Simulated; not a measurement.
# Sn4S4Ni6F6Mo2, r2SCAN: a self-consistent calculation at fixed positions

Program: an electronic-structure code (development build), plane waves with its own PAW datasets. The cell is a stack of two films. It was generated, and needn't be a real material.

## Input

Lengths are in Å, energies in eV and positions fractional. Keys for the starting density, mixing and convergence are left out.

```yaml
crystal:
  lattice:
    - [5.325821, -0.018982, 0.050657]
    - [2.619767, 5.042344, -0.057368]
    - [0.132877, -0.235616, 13.94803]
  atoms:
    - { symbol: Sn, position: [0.461466, 0.957319, 0.268821] }
    - { symbol: Sn, position: [0.781827, 0.305006, 0.595101] }
    - { symbol: S, position: [0.044961, 0.562878, 0.183826] }
    - { symbol: S, position: [0.403636, 0.916235, 0.500943] }
    - { symbol: S, position: [0.48416, 0.990928, 0.044576] }
    - { symbol: S, position: [0.805411, 0.32574, 0.357339] }
    - { symbol: Ni, position: [0.959349, 0.949721, 0.267269], spin: 2.0 }
    - { symbol: Ni, position: [0.313951, 0.259118, 0.589805], spin: -2.0 }
    - { symbol: Ni, position: [0.481151, 0.42991, 0.274128], spin: 2.0 }
    - { symbol: Ni, position: [0.786133, 0.758492, 0.574905], spin: -2.0 }
    - { symbol: Ni, position: [0.309842, 0.726353, 0.113185], spin: 2.0 }
    - { symbol: Ni, position: [0.633225, 0.074507, 0.439074], spin: -2.0 }
    - { symbol: Sn, position: [0.791897, 0.250794, 0.120981] }
    - { symbol: Sn, position: [0.14372, 0.594593, 0.415923] }
    - { symbol: F, position: [0.514752, 0.657645, 0.721675] }
    - { symbol: F, position: [0.415348, 0.856372, 0.95739] }
    - { symbol: F, position: [0.006939, 0.79829, 0.836067] }
    - { symbol: F, position: [0.085848, 0.263247, 0.801332] }
    - { symbol: F, position: [0.611709, 0.335336, 0.881772] }
    - { symbol: F, position: [0.583153, 0.128845, 0.696184] }
    - { symbol: Mo, position: [0.019847, 0.103443, 0.927111], spin: 2.0 }
    - { symbol: Mo, position: [0.303013, 0.459021, 0.767189], spin: -2.0 }
kpoints:
  mp_grid: { grid: [4, 4, 2], shift: [0.5, 0.5, 0.5] }
magnetization:
  spin_polarized: true
scf:
  occupations: { method: fermi_dirac }
hamiltonian:
  pseudopotentials: { kind: paw }
  xc: r2scan
basis:
  ecutwfc: 500
```

## Result

- Free energy: -77639.7066 eV per cell, -3529.0776 eV per atom (its zero depends on the PAW datasets)
- Energy extrapolated to zero smearing: -77639.5441 eV per cell
- Valence electrons: 258
- k-points at the start of the run: 16
- Spin: collinear

Electrons near each atom are the smooth valence density's integral over a sphere (radii in Å: Sn 1.40, S 1.32, Ni 1.38, F 0.96, Mo 1.40). The spheres may overlap, only waves up to 11 Å⁻¹ are summed, and the values aren't ionic charges. The spin moments are the program's own, from other spheres that don't overlap.

| Atom | Electrons | Spin moment, μB |
|---|---|---|
| Sn 1 | 12.16 | 0.00 |
| Sn 2 | 12.14 | 0.00 |
| S 3 | 5.38 | 0.01 |
| S 4 | 5.78 | 0.04 |
| S 5 | 6.16 | 0.00 |
| S 6 | 5.69 | 0.01 |
| Ni 7 | 17.88 | 0.05 |
| Ni 8 | 17.87 | 0.07 |
| Ni 9 | 18.17 | 0.07 |
| Ni 10 | 17.60 | 0.41 |
| Ni 11 | 17.62 | -0.32 |
| Ni 12 | 18.07 | 0.07 |
| Sn 13 | 12.25 | -0.01 |
| Sn 14 | 12.14 | 0.00 |
| F 15 | 6.72 | -0.05 |
| F 16 | 6.94 | 0.02 |
| F 17 | 6.75 | 0.00 |
| F 18 | 6.78 | 0.00 |
| F 19 | 6.74 | 0.01 |
| F 20 | 6.79 | -0.04 |
| Mo 21 | 12.50 | 1.67 |
| Mo 22 | 12.68 | -1.57 |

Long-wave Fourier components of the smooth valence density, as its integral over the cell times exp(-iG·r), in electrons:

| h k l | d, Å | Re | Im |
|---|---|---|---|
| 0 0 1 | 13.941 | -27.0 | -17.4 |
| 0 0 2 | 6.970 | -14.9 | -11.3 |
| 0 1 0 | 5.050 | 13.4 | -14.8 |
| 0 1 -1 | 4.799 | -14.7 | 25.2 |
| 1 0 0 | 4.733 | -23.7 | -0.18 |
| 0 1 1 | 4.698 | 20.3 | -3.71 |
| 1 1 0 | 4.688 | 25.1 | 32.6 |
| 0 0 3 | 4.647 | -9.83 | 28.5 |
| 1 0 1 | 4.526 | 14.5 | -17.9 |
| 1 1 1 | 4.445 | 52.3 | -69.9 |
| 1 1 -1 | 4.442 | 35.7 | -5.79 |
| 1 0 -1 | 4.439 | 9.99 | -26.9 |
| 0 1 -2 | 4.155 | 14.5 | -8.49 |
| 0 1 2 | 4.026 | 24.1 | 13.1 |

This state isn't known to be the ground state.
